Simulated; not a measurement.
# Br2O6MnW, HSE06: a self-consistent calculation at fixed positions

Program: an electronic-structure code (development build), plane waves with its own PAW datasets. The cell is a known structure type with other elements put in, at an estimated volume. It was generated, and needn't be a real material.

## Input

Lengths are in Å, energies in eV and positions fractional. Keys for the starting density, mixing and convergence are left out.

```yaml
crystal:
  lattice:
    - [0.0, 3.927496, 3.927496]
    - [3.927496, 0.0, 3.927496]
    - [3.927496, 3.927496, 0.0]
  atoms:
    - { symbol: Br, position: [0.25, 0.25, 0.25] }
    - { symbol: Br, position: [0.75, 0.75, 0.75] }
    - { symbol: O, position: [0.75, 0.25, 0.25] }
    - { symbol: O, position: [0.25, 0.75, 0.25] }
    - { symbol: O, position: [0.25, 0.75, 0.75] }
    - { symbol: O, position: [0.75, 0.25, 0.75] }
    - { symbol: O, position: [0.25, 0.25, 0.75] }
    - { symbol: O, position: [0.75, 0.75, 0.25] }
    - { symbol: Mn, position: [0.0, 0.0, 0.0] }
    - { symbol: W, position: [0.5, 0.5, 0.5] }
kpoints:
  mp_grid: { grid: [2, 2, 2], shift: [0, 0, 0] }
magnetization:
  spin_polarized: false
scf:
  occupations: { method: fermi_dirac }
hamiltonian:
  pseudopotentials: { kind: paw }
  xc: hse06
total_charge: -2
basis:
  ecutwfc: 420
```

## Result

The hybrid ran on the mesh above. Its free energy and density were then corrected to a 4×4×4 mesh, by adding the change that a PBE run showed between the two meshes.

- Free energy: -23226.0593 eV per cell, -2322.6059 eV per atom (its zero depends on the PAW datasets)
- Valence electrons: 81
- k-points at the start of the run: 3
- Spin: not polarised

Electrons near each atom are the smooth valence density's integral over a sphere (radii in Å: Br 1.40, O 0.95, Mn 1.40, W 1.40). The spheres may overlap, only waves up to 11 Å⁻¹ are summed, and the values aren't ionic charges.

| Atom | Electrons |
|---|---|
| Br 1 | 6.09 |
| Br 2 | 6.09 |
| O 3 | 5.71 |
| O 4 | 5.71 |
| O 5 | 5.71 |
| O 6 | 5.71 |
| O 7 | 5.71 |
| O 8 | 5.71 |
| Mn 9 | 15.35 |
| W 10 | 13.17 |

Long-wave Fourier components of the smooth valence density, as its integral over the cell times exp(-iG·r), in electrons:

| h k l | d, Å | Re | Im |
|---|---|---|---|
| 0 1 0 | 4.535 | 2.40 | 0.00 |
| 1 0 0 | 4.535 | 2.40 | 0.00 |
| 0 0 1 | 4.535 | 2.40 | 0.00 |
| 1 1 1 | 4.535 | 2.40 | 0.00 |
| 1 1 0 | 3.928 | 22.5 | 0.00 |
| 0 1 1 | 3.928 | 22.5 | 0.00 |
| 1 0 1 | 3.928 | 22.5 | 0.00 |
| 0 1 -1 | 2.777 | 12.6 | 0.00 |
| 1 0 -1 | 2.777 | 12.6 | 0.00 |
| 1 2 1 | 2.777 | 12.6 | 0.00 |
| 1 -1 0 | 2.777 | 12.6 | 0.00 |
| 2 1 1 | 2.777 | 12.6 | 0.00 |
| 1 1 2 | 2.777 | 12.6 | 0.00 |
| 1 2 0 | 2.368 | 3.49 | 0.00 |

This state isn't known to be the ground state.
